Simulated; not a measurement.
# CrCuO2, HSE06: a self-consistent calculation at fixed positions

Program: an electronic-structure code (development build), plane waves with its own PAW datasets. The cell is a known structure type with other elements put in, at an estimated volume. It was generated, and needn't be a real material.

## Input

Lengths are in Å, energies in eV and positions fractional. Keys for the starting density, mixing and convergence are left out.

```yaml
crystal:
  lattice:
    - [0.774597, -2.94943, 0.0]
    - [0.0, 1.576427, -2.610374]
    - [5.227999, 2.94943, 0.0]
  atoms:
    - { symbol: Cr, position: [0.0, 0.0, 0.0], spin: 3.0 }
    - { symbol: Cu, position: [0.5, 0.5, 0.5], spin: 1.0 }
    - { symbol: O, position: [0.1111, 0.8889, 0.3333], spin: 0.0 }
    - { symbol: O, position: [0.8889, 0.1111, 0.6667], spin: 0.0 }
kpoints:
  mp_grid: { grid: [4, 4, 2], shift: [0, 0, 0] }
magnetization:
  spin_polarized: true
scf:
  occupations: { method: fermi_dirac }
hamiltonian:
  pseudopotentials: { kind: paw }
  xc: hse06
basis:
  ecutwfc: 420
```

## Result

The hybrid ran on the mesh above. Its free energy and density were then corrected to a 7×7×3 mesh, by adding the change that a PBE run showed between the two meshes.

- Free energy: -11132.7916 eV per cell, -2783.1979 eV per atom (its zero depends on the PAW datasets)
- Valence electrons: 45
- k-points at the start of the run: 14
- Spin: collinear
- Total spin moment of the cell: about 2.0 μB

Electrons near each atom are the smooth valence density's integral over a sphere (radii in Å: Cr 1.40, Cu 1.40, O 0.95). The spheres may overlap, only waves up to 11 Å⁻¹ are summed, and the values aren't ionic charges. The spin moments are the program's own, from other spheres that don't overlap.

| Atom | Electrons | Spin moment, μB |
|---|---|---|
| Cr 1 | 13.45 | 2.79 |
| Cu 2 | 19.12 | -0.96 |
| O 3 | 5.74 | -0.35 |
| O 4 | 5.74 | -0.35 |

Long-wave Fourier components of the smooth valence density, as its integral over the cell times exp(-iG·r), in electrons:

| h k l | d, Å | Re | Im |
|---|---|---|---|
| 0 0 1 | 5.739 | -10.7 | 0.00 |
| 0 0 2 | 2.869 | 18.8 | 0.00 |
| 0 1 0 | 2.610 | 1.25 | 0.00 |
| 1 0 0 | 2.610 | 1.25 | 0.00 |
| 1 -1 -1 | 2.610 | 1.26 | 0.00 |
| 1 -1 0 | 2.525 | 22.9 | 0.00 |
| 0 1 1 | 2.525 | 22.9 | 0.00 |
| 1 0 -1 | 2.525 | 22.9 | 0.00 |
| 0 1 -1 | 2.251 | 13.3 | 0.00 |
| 1 0 1 | 2.251 | 13.3 | 0.00 |
| 1 -1 -2 | 2.251 | 13.3 | 0.00 |
| 1 0 -2 | 2.095 | -10.7 | 0.00 |
| 1 -1 1 | 2.095 | -10.7 | 0.00 |
| 0 1 2 | 2.095 | -10.7 | 0.00 |

This state isn't known to be the ground state. A hybrid can settle in a wrong state on a partly filled d or f shell, so these values are doubtful.
